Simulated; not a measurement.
# Fe2Cr4O8, PBE: a self-consistent calculation at fixed positions

Program: an electronic-structure code (development build), plane waves with its own PAW datasets. The cell matches entry 9017077 of the Crystallography Open Database, at 1.032 times its volume per atom.

## Input

Lengths are in Å, energies in eV and positions fractional. Keys for the starting density, mixing and convergence are left out.

```yaml
crystal:
  lattice:
    - [1.45742081, 4.81052345, 0.0]
    - [1.45742081, -4.81052345, 0.0]
    - [0.0, 0.0, -9.85599742]
  symmetry: { detect: false, time_reversal: true }
  atoms:
    - { symbol: Fe, position: [0.1128, 0.8872, 0.75], spin: 4.0 }
    - { symbol: Fe, position: [0.8872, 0.1128, 0.25], spin: 4.0 }
    - { symbol: Cr, position: [0.3686, 0.6314, 0.9286], spin: 3.0 }
    - { symbol: Cr, position: [0.6314, 0.3686, 0.4286], spin: 3.0 }
    - { symbol: Cr, position: [0.6314, 0.3686, 0.0714], spin: 3.0 }
    - { symbol: Cr, position: [0.3686, 0.6314, 0.5714], spin: 3.0 }
    - { symbol: O, position: [0.0, 0.0, 0.0] }
    - { symbol: O, position: [0.0, 0.0, 0.5] }
    - { symbol: O, position: [0.4656, 0.5344, 0.75] }
    - { symbol: O, position: [0.5344, 0.4656, 0.25] }
    - { symbol: O, position: [0.264, 0.736, 0.3891] }
    - { symbol: O, position: [0.736, 0.264, 0.8891] }
    - { symbol: O, position: [0.736, 0.264, 0.6109] }
    - { symbol: O, position: [0.264, 0.736, 0.1109] }
kpoints:
  mp_grid: { grid: [6, 6, 2], shift: [0.5, 0.5, 0.5] }
magnetization:
  spin_polarized: true
scf:
  occupations: { method: fermi_dirac }
  lower_state_search: standard
hamiltonian:
  pseudopotentials: { kind: paw }
  xc: pbe
basis:
  ecutwfc: 420
```

## Result

- Free energy: -27013.4821 eV per cell, -1929.5344 eV per atom (its zero depends on the PAW datasets)
- Energy extrapolated to zero smearing: -27013.4029 eV per cell
- Valence electrons: 136
- k-points at the start of the run: 36
- Spin: collinear
- Total spin moment of the cell: about 8.0 μB

Electrons near each atom are the smooth valence density's integral over a sphere (radii in Å: Fe 1.40, Cr 1.40, O 0.95). The spheres may overlap, only waves up to 11 Å⁻¹ are summed, and the values aren't ionic charges. The spin moments are the program's own, from other spheres that don't overlap.

| Atom | Electrons | Spin moment, μB |
|---|---|---|
| Fe 1 | 15.29 | 3.31 |
| Fe 2 | 15.30 | 3.28 |
| Cr 3 | 13.96 | 2.33 |
| Cr 4 | 13.95 | -2.29 |
| Cr 5 | 13.95 | -2.29 |
| Cr 6 | 13.96 | 2.33 |
| O 7 | 5.72 | 0.04 |
| O 8 | 5.72 | 0.04 |
| O 9 | 5.73 | 0.13 |
| O 10 | 5.73 | 0.12 |
| O 11 | 5.72 | 0.04 |
| O 12 | 5.72 | 0.08 |
| O 13 | 5.72 | 0.08 |
| O 14 | 5.72 | 0.04 |

Long-wave Fourier components of the smooth valence density, as the integral over the cell of the density times exp(-iG·r), in electrons:

| h k l | d, Å | Re | Im |
|---|---|---|---|
| 0 0 2 | 4.928 | 5.41 | 0.00 |
| 1 -1 0 | 4.811 | -0.19 | 0.02 |
| 1 -1 1 | 4.323 | 4.74 | 0.00 |
| 1 -1 -1 | 4.323 | -4.74 | 0.00 |
| 1 -1 2 | 3.442 | -8.24 | 0.00 |
| 1 -1 -2 | 3.442 | -8.24 | 0.00 |
| 0 1 0 | 2.790 | -8.81 | 0.01 |
| 1 0 0 | 2.790 | -8.81 | -0.01 |
| 1 -1 3 | 2.713 | -48.8 | 0.00 |
| 1 -1 -3 | 2.713 | 48.8 | 0.00 |
| 0 1 1 | 2.684 | -16.0 | -0.01 |
| 0 1 -1 | 2.684 | 16.0 | 0.01 |
| 1 0 1 | 2.684 | 16.0 | -0.01 |
| 1 0 -1 | 2.684 | -16.0 | 0.01 |

This state isn't known to be the ground state.
